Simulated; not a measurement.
# NSr2, PBE: a self-consistent calculation at fixed positions

Program: an electronic-structure code (development build), plane waves with its own PAW datasets. The cell is a known structure type with other elements put in, then strained and with its atoms displaced. It was generated, and needn't be a real material.

## Input

Lengths are in Å, energies in eV and positions fractional. Keys for the starting density, mixing and convergence are left out.

```yaml
crystal:
  lattice:
    - [3.749124, -0.053434, -0.061685]
    - [-1.920838, 3.237718, 0.019486]
    - [-1.994816, 1.074762, 6.60176]
  atoms:
    - { symbol: "N", position: [0.041553, 0.002221, 0.003919] }
    - { symbol: Sr, position: [0.270829, 0.772795, 0.799249] }
    - { symbol: Sr, position: [0.690763, 0.263513, 0.174006] }
kpoints:
  mp_grid: { grid: [6, 6, 3], shift: [0.0, 0.5, 0.0] }
magnetization:
  spin_polarized: false
scf:
  occupations: { method: fermi_dirac, width: 0.0194 }
  lower_state_search: "off"
hamiltonian:
  pseudopotentials: { kind: paw }
  xc: pbe
basis:
  ecutwfc: 420
```

## Result

- Free energy: -7473.3145 eV per cell, -2491.1048 eV per atom (its zero depends on the PAW datasets)
- Energy extrapolated to zero smearing: -7473.3131 eV per cell
- Valence electrons: 25
- k-points at the start of the run: 54
- Spin: not polarised

Electrons near each atom are the smooth valence density's integral over a sphere (radii in Å: N 1.02, Sr 1.40). The spheres may overlap, only waves up to 11 Å⁻¹ are summed, and the values aren't ionic charges.

| Atom | Electrons |
|---|---|
| N 1 | 4.85 |
| Sr 2 | 8.20 |
| Sr 3 | 8.35 |

Long-wave Fourier components of the smooth valence density, as its integral over the cell times exp(-iG·r), in electrons:

| h k l | d, Å | Re | Im |
|---|---|---|---|
| 0 0 1 | 6.572 | 11.1 | 0.37 |
| 0 0 2 | 3.286 | -3.19 | -1.41 |
| 1 -1 -1 | 3.246 | 2.09 | -1.18 |
| 0 1 0 | 3.172 | 4.10 | -0.11 |
| 1 0 0 | 3.139 | 1.27 | -1.27 |
| 1 -1 0 | 3.087 | -5.60 | -3.07 |
| 1 0 -1 | 3.069 | -5.93 | -1.19 |
| 0 1 1 | 3.045 | -5.05 | 0.13 |
| 1 -1 -2 | 2.760 | 10.4 | -0.25 |
| 0 1 -1 | 2.699 | 10.8 | -1.47 |
| 1 0 1 | 2.644 | 9.31 | 0.33 |
| 1 0 -2 | 2.522 | -0.92 | -0.45 |
| 1 -1 1 | 2.490 | -1.18 | -2.05 |
| 0 1 2 | 2.480 | -2.37 | -0.45 |

This state isn't known to be the ground state.
